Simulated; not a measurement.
# K2SnCl6, r2SCAN: a self-consistent calculation at fixed positions

Program: an electronic-structure code (development build), plane waves with its own PAW datasets. The cell is disordered. It was generated, and needn't be a real material.

## Input

Lengths are in Å, energies in eV and positions fractional. Keys for the starting density, mixing and convergence are left out.

```yaml
crystal:
  lattice:
    - [6.236622, 1.257798, -0.76393]
    - [-1.694456, 6.768127, -0.028838]
    - [-0.309443, 1.201587, 5.810447]
  atoms:
    - { symbol: K, position: [0.149098, 0.723409, 0.315419] }
    - { symbol: K, position: [0.785459, 0.915239, 0.71856] }
    - { symbol: Sn, position: [0.550225, 0.384698, 0.61814] }
    - { symbol: Cl, position: [0.238972, 0.329055, 0.927904] }
    - { symbol: Cl, position: [0.539617, 0.528962, 0.129251] }
    - { symbol: Cl, position: [0.43833, 0.127165, 0.299705] }
    - { symbol: Cl, position: [0.810469, 0.10924, 0.173635] }
    - { symbol: Cl, position: [0.880342, 0.462841, 0.963098] }
    - { symbol: Cl, position: [0.108464, 0.241811, 0.448627] }
kpoints:
  mp_grid: { grid: [3, 3, 3], shift: [0.5, 0.0, 0.5] }
magnetization:
  spin_polarized: false
scf:
  occupations: { method: fermi_dirac }
  lower_state_search: "off"
hamiltonian:
  pseudopotentials: { kind: paw }
  xc: r2scan
basis:
  ecutwfc: 500
```

## Result

- Free energy: -15629.4002 eV per cell, -1736.6000 eV per atom (its zero depends on the PAW datasets)
- Energy extrapolated to zero smearing: -15629.2932 eV per cell
- Valence electrons: 74
- k-points at the start of the run: 14
- Spin: not polarised

Electrons near each atom are the smooth valence density's integral over a sphere (radii in Å: K 1.40, Sn 1.40, Cl 1.28). The spheres may overlap, only waves up to 11 Å⁻¹ are summed, and the values aren't ionic charges.

| Atom | Electrons |
|---|---|
| K 1 | 7.79 |
| K 2 | 7.81 |
| Sn 3 | 11.89 |
| Cl 4 | 6.15 |
| Cl 5 | 6.20 |
| Cl 6 | 6.17 |
| Cl 7 | 6.17 |
| Cl 8 | 6.20 |
| Cl 9 | 6.16 |

Long-wave Fourier components of the smooth valence density, as the integral over the cell of the density times exp(-iG·r), in electrons:

| h k l | d, Å | Re | Im |
|---|---|---|---|
| 0 1 0 | 6.828 | -9.39 | -16.9 |
| 1 0 0 | 6.354 | -4.86 | 4.15 |
| 0 0 1 | 5.773 | -2.45 | -4.81 |
| 0 1 1 | 4.923 | -3.04 | -2.63 |
| 1 -1 0 | 4.699 | 9.26 | -3.19 |
| 1 1 0 | 4.606 | 5.94 | 11.3 |
| 1 0 -1 | 4.556 | 14.1 | 6.69 |
| 1 -1 -1 | 4.134 | -1.59 | -5.64 |
| 1 0 1 | 4.037 | -4.75 | 1.40 |
| 0 1 -1 | 4.028 | -7.04 | 5.97 |
| 1 1 1 | 3.687 | -8.27 | -8.72 |
| 1 1 -1 | 3.519 | -2.28 | -1.02 |
| 0 2 0 | 3.414 | 0.73 | 7.04 |
| 1 -1 1 | 3.295 | -3.05 | 16.2 |

This state isn't known to be the ground state.
